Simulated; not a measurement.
# Sr2Pd2O4, PBE: a self-consistent calculation at fixed positions

Program: an electronic-structure code (development build), plane waves with its own PAW datasets. The cell is a known structure type with other elements put in, then strained and with its atoms displaced. It was generated, and needn't be a real material.

## Input

Lengths are in Å, energies in eV and positions fractional. Keys for the starting density, mixing and convergence are left out.

```yaml
crystal:
  lattice:
    - [4.069015, -0.046618, 0.07493]
    - [2.102557, -6.125301, 0.000119]
    - [-0.109349, -0.037336, -5.95417]
  atoms:
    - { symbol: Sr, position: [0.335177, 0.363498, 0.745931] }
    - { symbol: Sr, position: [0.683212, 0.625493, 0.263005] }
    - { symbol: Pd, position: [0.995091, 0.030276, 0.745804] }
    - { symbol: Pd, position: [0.005004, 0.972784, 0.250491] }
    - { symbol: O, position: [0.135099, 0.771598, 0.990533] }
    - { symbol: O, position: [0.883144, 0.233571, 0.50377] }
    - { symbol: O, position: [0.893747, 0.236318, 0.995455] }
    - { symbol: O, position: [0.128942, 0.766697, 0.489386] }
kpoints:
  mp_grid: { grid: [5, 3, 3], shift: [0.5, 0.0, 0.0] }
magnetization:
  spin_polarized: false
scf:
  occupations: { method: fermi_dirac }
  lower_state_search: "off"
hamiltonian:
  pseudopotentials: { kind: paw }
  xc: pbe
basis:
  ecutwfc: 420
```

## Result

- Free energy: -23305.2514 eV per cell, -2913.1564 eV per atom (its zero depends on the PAW datasets)
- Energy extrapolated to zero smearing: -23305.2508 eV per cell
- Valence electrons: 80
- k-points at the start of the run: 23
- Spin: not polarised

Electrons near each atom are the smooth valence density's integral over a sphere (radii in Å: Sr 1.40, Pd 1.40, O 0.95). The spheres may overlap, only waves up to 11 Å⁻¹ are summed, and the values aren't ionic charges.

| Atom | Electrons |
|---|---|
| Sr 1 | 8.07 |
| Sr 2 | 8.05 |
| Pd 3 | 17.71 |
| Pd 4 | 17.64 |
| O 5 | 5.59 |
| O 6 | 5.66 |
| O 7 | 5.61 |
| O 8 | 5.65 |

Long-wave Fourier components of the smooth valence density, as its integral over the cell times exp(-iG·r), in electrons:

| h k l | d, Å | Re | Im |
|---|---|---|---|
| 0 1 0 | 6.100 | 23.3 | -0.70 |
| 0 0 1 | 5.951 | -1.27 | 0.28 |
| 0 1 1 | 4.288 | 15.1 | 0.07 |
| 0 1 -1 | 4.232 | -14.7 | -0.47 |
| 1 1 0 | 3.884 | 38.3 | -1.38 |
| 1 0 0 | 3.831 | 36.1 | -0.62 |
| 1 1 -1 | 3.300 | 5.59 | -0.58 |
| 1 0 -1 | 3.280 | -8.23 | -0.25 |
| 1 1 1 | 3.207 | -5.91 | 0.09 |
| 1 0 1 | 3.166 | 7.78 | -0.99 |
| 0 2 0 | 3.050 | 3.26 | -0.01 |
| 0 0 2 | 2.975 | -14.4 | 1.17 |
| 1 2 0 | 2.909 | 19.5 | 0.56 |
| 1 -1 0 | 2.843 | 19.2 | -0.02 |

This state isn't known to be the ground state.
